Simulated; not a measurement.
# O7Zn2V2, PBE: a self-consistent calculation at fixed positions

Program: an electronic-structure code (development build), plane waves with its own PAW datasets. The cell is strained, with displaced atoms. It was generated, and needn't be a real material.

## Input

Lengths are in Å, energies in eV and positions fractional. Keys for the starting density, mixing and convergence are left out.

```yaml
crystal:
  lattice:
    - [3.59853732, 4.31934443, -0.00544926]
    - [3.65028637, -4.36185281, 0.0483531]
    - [1.62030436, 0.02079065, -4.78280602]
  atoms:
    - { symbol: O, position: [0.39972659, 0.40466583, 0.81306563] }
    - { symbol: O, position: [0.58302313, 0.61109364, 0.20926186] }
    - { symbol: O, position: [0.35054273, 0.05156934, 0.28519618] }
    - { symbol: O, position: [0.93608865, 0.62171035, 0.70493509] }
    - { symbol: O, position: [0.64666886, 0.94877639, 0.69299831] }
    - { symbol: O, position: [0.06152389, 0.35960844, 0.28518503] }
    - { symbol: Zn, position: [0.32242717, 0.70711578, 0.49614164] }
    - { symbol: Zn, position: [0.69960684, 0.31193169, 0.48872673] }
    - { symbol: V, position: [0.22292197, 0.24055753, 0.06775949] }
    - { symbol: V, position: [0.77892795, 0.79653025, 0.90135217] }
    - { symbol: O, position: [0.98821133, 0.99436569, 0.03430423] }
kpoints:
  mp_grid: { grid: [4, 4, 4], shift: [0.0, 0.5, 0.0] }
magnetization:
  spin_polarized: false
scf:
  occupations: { method: fermi_dirac }
  lower_state_search: "off"
hamiltonian:
  pseudopotentials: { kind: paw }
  xc: pbe
basis:
  ecutwfc: 420
```

## Result

- Free energy: -16437.2073 eV per cell, -1494.2916 eV per atom (its zero depends on the PAW datasets)
- Energy extrapolated to zero smearing: -16437.2073 eV per cell
- Valence electrons: 92
- k-points at the start of the run: 32
- Spin: not polarised

Electrons near each atom are the smooth valence density's integral over a sphere (radii in Å: O 0.95, Zn 1.40, V 1.40). The spheres may overlap, only waves up to 11 Å⁻¹ are summed, and the values aren't ionic charges.

| Atom | Electrons |
|---|---|
| O 1 | 6.02 |
| O 2 | 5.70 |
| O 3 | 5.68 |
| O 4 | 5.64 |
| O 5 | 5.78 |
| O 6 | 5.81 |
| Zn 7 | 11.13 |
| Zn 8 | 11.00 |
| V 9 | 15.92 |
| V 10 | 14.65 |
| O 11 | 5.73 |

Long-wave Fourier components of the smooth valence density, as the integral over the cell of the density times exp(-iG·r), in electrons:

| h k l | d, Å | Re | Im |
|---|---|---|---|
| 0 1 0 | 5.431 | -3.13 | 0.17 |
| 1 0 0 | 5.352 | -4.01 | 0.40 |
| 0 0 1 | 4.792 | 0.87 | -1.09 |
| 1 -1 0 | 4.340 | 14.0 | 3.72 |
| 1 0 1 | 4.126 | -3.85 | -2.20 |
| 0 1 1 | 4.120 | -4.12 | -2.26 |
| 1 1 0 | 3.439 | -7.71 | -0.39 |
| 1 1 1 | 3.337 | -42.0 | 1.51 |
| 1 -1 1 | 3.237 | 37.2 | 2.04 |
| 0 1 -1 | 3.228 | 22.0 | -1.76 |
| 1 -1 -1 | 3.197 | 36.3 | 1.14 |
| 1 0 -1 | 3.191 | 24.2 | -1.98 |
| 0 2 0 | 2.716 | -13.9 | 4.74 |
| 1 -2 0 | 2.682 | 10.5 | 0.78 |

This state isn't known to be the ground state.
